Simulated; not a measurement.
# S4GaInCd, PBE: a self-consistent calculation at fixed positions

Program: an electronic-structure code (development build), plane waves with its own PAW datasets. The cell is strained, with displaced atoms. It was generated, and needn't be a real material.

## Input

Lengths are in Å, energies in eV and positions fractional. Keys for the starting density, mixing and convergence are left out.

```yaml
crystal:
  lattice:
    - [3.908955, -0.072244, -0.128093]
    - [-2.017043, 3.554501, -0.009719]
    - [-0.416343, -0.276852, 12.396316]
  atoms:
    - { symbol: S, position: [0.970848, 0.984576, 0.328814] }
    - { symbol: S, position: [0.309773, 0.648341, 0.066215] }
    - { symbol: Ga, position: [0.352099, 0.683248, 0.293403] }
    - { symbol: In, position: [0.377143, 0.722818, 0.812886] }
    - { symbol: Cd, position: [0.057693, 0.02354, 0.536182] }
    - { symbol: S, position: [0.674825, 0.330878, 0.905752] }
    - { symbol: S, position: [0.324868, 0.587897, 0.626595] }
kpoints:
  mp_grid: { grid: [5, 5, 2], shift: [0.5, 0.0, 0.0] }
magnetization:
  spin_polarized: false
scf:
  occupations: { method: fermi_dirac }
  lower_state_search: "off"
hamiltonian:
  pseudopotentials: { kind: paw }
  xc: pbe
basis:
  ecutwfc: 420
```

## Result

- Free energy: -21242.9899 eV per cell, -3034.7128 eV per atom (its zero depends on the PAW datasets)
- Energy extrapolated to zero smearing: -21242.9097 eV per cell
- Valence electrons: 70
- k-points at the start of the run: 26
- Spin: not polarised

Electrons near each atom are the smooth valence density's integral over a sphere (radii in Å: S 1.32, Ga 1.40, In 1.40, Cd 1.40). The spheres may overlap, only waves up to 11 Å⁻¹ are summed, and the values aren't ionic charges.

| Atom | Electrons |
|---|---|
| S 1 | 5.49 |
| S 2 | 4.93 |
| Ga 3 | 12.11 |
| In 4 | 11.55 |
| Cd 5 | 18.84 |
| S 6 | 5.21 |
| S 7 | 5.52 |

Long-wave Fourier components of the smooth valence density, as its integral over the cell times exp(-iG·r), in electrons:

| h k l | d, Å | Re | Im |
|---|---|---|---|
| 0 0 1 | 12.367 | -14.1 | 3.63 |
| 0 0 2 | 6.183 | 0.81 | 5.93 |
| 0 0 3 | 4.122 | -6.35 | 16.5 |
| 0 1 0 | 3.514 | 6.05 | 16.9 |
| 1 -1 0 | 3.467 | 4.31 | 15.8 |
| 0 1 -1 | 3.421 | -19.1 | 0.67 |
| 1 -1 -1 | 3.372 | -21.5 | 1.13 |
| 1 0 0 | 3.356 | 1.00 | -20.8 |
| 0 1 1 | 3.341 | -12.7 | 2.38 |
| 1 -1 1 | 3.306 | -15.2 | 1.40 |
| 1 0 -1 | 3.306 | -15.2 | 7.04 |
| 1 0 1 | 3.176 | -17.0 | 5.22 |
| 0 1 -2 | 3.116 | 19.0 | -9.82 |
| 0 0 4 | 3.092 | 6.21 | -30.0 |

This state isn't known to be the ground state.
